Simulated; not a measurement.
# Pt2Si2Tm, r2SCAN +U: a self-consistent calculation at fixed positions

Program: an electronic-structure code (development build), plane waves with its own PAW datasets. The cell is strained, with displaced atoms. It was generated, and needn't be a real material.

## Input

Lengths are in Å, energies in eV and positions fractional. Keys for the starting density, mixing and convergence are left out.

```yaml
crystal:
  lattice:
    - [-0.022047, 4.162339, -0.007535]
    - [4.177056, -0.022047, 0.007028]
    - [2.069094, 2.079163, -5.011044]
  atoms:
    - { symbol: Pt, position: [0.729146, 0.241753, 0.546368] }
    - { symbol: Pt, position: [0.224176, 0.797679, 0.484761] }
    - { symbol: Si, position: [0.410062, 0.389048, 0.220666] }
    - { symbol: Si, position: [0.591574, 0.67392, 0.760208] }
    - { symbol: Tm, position: [0.021689, 0.937512, 0.00348], spin: 2.0 }
kpoints:
  mp_grid: { grid: [5, 5, 4], shift: [0.5, 0.0, 0.0] }
magnetization:
  spin_polarized: true
scf:
  occupations: { method: fermi_dirac, width: 0.1118 }
hamiltonian:
  pseudopotentials: { kind: paw }
  xc: r2scan
  hubbard:
    projectors: all-electron-ortho-atomic
    sites: [{ species: Tm, l: f, u: 4.29, j: 0.68 }]
basis:
  ecutwfc: 500
```

## Result

- Free energy: -39278.9108 eV per cell, -7855.7822 eV per atom (its zero depends on the PAW datasets)
- Energy extrapolated to zero smearing: -39278.8515 eV per cell
- Valence electrons: 67
- k-points at the start of the run: 51
- Spin: collinear
- Total spin moment of the cell: about 1.9 μB

Electrons near each atom are the smooth valence density's integral over a sphere (radii in Å: Pt 1.40, Si 1.40, Tm 1.40). The spheres may overlap, only waves up to 11 Å⁻¹ are summed, and the values aren't ionic charges. The spin moments are the program's own, from other spheres that don't overlap.

| Atom | Electrons | Spin moment, μB |
|---|---|---|
| Pt 1 | 17.30 | 0.00 |
| Pt 2 | 17.25 | 0.00 |
| Si 3 | 3.68 | 0.00 |
| Si 4 | 4.09 | 0.00 |
| Tm 5 | 20.70 | 1.92 |

Eigenvalues of the Hubbard occupation matrices (spin up; spin down):

- Tm 5 4f: 1.00 1.00 1.00 1.00 1.00 1.00 1.00; 0.01 0.10 1.00 1.00 1.00 1.00 1.00

Long-wave Fourier components of the smooth valence density, as its integral over the cell times exp(-iG·r), in electrons:

| h k l | d, Å | Re | Im |
|---|---|---|---|
| 0 0 1 | 5.011 | -8.96 | 2.49 |
| 0 1 0 | 3.860 | 18.7 | 6.70 |
| 0 1 1 | 3.851 | 13.8 | 6.81 |
| 1 0 1 | 3.849 | 9.58 | -3.20 |
| 1 0 0 | 3.839 | 14.7 | -2.35 |
| 1 -1 0 | 2.964 | -5.19 | -13.1 |
| 1 1 1 | 2.933 | -4.39 | 4.87 |
| 0 1 -1 | 2.613 | 6.97 | 5.72 |
| 1 0 2 | 2.610 | 22.2 | -2.82 |
| 0 1 2 | 2.605 | 10.0 | 6.11 |
| 1 0 -1 | 2.601 | 17.8 | -0.82 |
| 1 -1 1 | 2.557 | 28.4 | -4.48 |
| 1 -1 -1 | 2.546 | 29.7 | -0.12 |
| 1 1 2 | 2.531 | 31.2 | -0.09 |

This state isn't known to be the ground state. An open f shell has many self-consistent states, and a run often ends in a higher one.
